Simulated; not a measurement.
# Se2Cr2, a composed functional: a self-consistent calculation at fixed positions

Program: an electronic-structure code (development build), plane waves with its own PAW datasets. The cell is a known structure type with other elements put in, at an estimated volume. It was generated, and needn't be a real material.

## Input

Lengths are in Å, energies in eV and positions fractional. Keys for the starting density, mixing and convergence are left out.

```yaml
crystal:
  lattice:
    - [1.851794, 3.207399, 0.0]
    - [-1.851794, 3.207399, 0.0]
    - [0.0, 0.0, 5.320071]
  atoms:
    - { symbol: Se, position: [0.3333, 0.3334, 0.25], spin: 0.0 }
    - { symbol: Se, position: [0.6666, 0.6667, 0.75], spin: 0.0 }
    - { symbol: Cr, position: [0.0, 0.0, 0.0], spin: 3.0 }
    - { symbol: Cr, position: [0.0, 0.0, 0.5], spin: -3.0 }
kpoints:
  mp_grid: { grid: [3, 3, 2], shift: [0, 0, 0] }
magnetization:
  spin_polarized: true
scf:
  occupations: { method: fermi_dirac }
hamiltonian:
  pseudopotentials: { kind: paw }
  xc:
    exchange: hjs_pbesol
    correlation: pbesol
    exx: { coeff: 0.325, omega: 0.185 }
basis:
  ecutwfc: 420
```

## Result

The hybrid ran on the mesh above. Its free energy and density were then corrected to a 6×6×4 mesh, by adding the change that a PBEsol run showed between the two meshes.

- Free energy: -17605.0099 eV per cell, -4401.2525 eV per atom (its zero depends on the PAW datasets)
- Valence electrons: 60
- Spin: collinear
- Total spin moment of the cell: about 0.0 μB

Electrons near each atom are the smooth valence density's integral over a sphere (radii in Å: Se 1.40, Cr 1.40). The spheres may overlap, only waves up to 11 Å⁻¹ are summed, and the values aren't ionic charges. The spin moments are the program's own, from other spheres that don't overlap.

| Atom | Electrons | Spin moment, μB |
|---|---|---|
| Se 1 | 15.46 | 0.00 |
| Se 2 | 15.46 | 0.00 |
| Cr 3 | 13.48 | 3.29 |
| Cr 4 | 13.48 | -3.29 |

Long-wave Fourier components of the smooth valence density, as its integral over the cell times exp(-iG·r), in electrons:

| h k l | d, Å | Re | Im |
|---|---|---|---|
| 0 1 0 | 3.207 | 8.20 | 0.00 |
| 1 0 0 | 3.207 | 8.20 | 0.00 |
| 1 1 0 | 3.207 | 8.22 | 0.00 |
| 0 1 1 | 2.747 | -17.8 | 0.01 |
| 0 1 -1 | 2.747 | 17.8 | -0.01 |
| 1 0 1 | 2.747 | -17.8 | -0.01 |
| 1 0 -1 | 2.747 | 17.8 | 0.01 |
| 1 1 1 | 2.747 | 17.9 | 0.00 |
| 1 1 -1 | 2.747 | -17.9 | 0.00 |
| 0 0 2 | 2.660 | -2.76 | 0.00 |
| 0 1 2 | 2.047 | 21.7 | 0.00 |
| 0 1 -2 | 2.047 | 21.7 | 0.00 |
| 1 0 2 | 2.047 | 21.7 | 0.00 |
| 1 0 -2 | 2.047 | 21.7 | 0.00 |

This state isn't known to be the ground state.
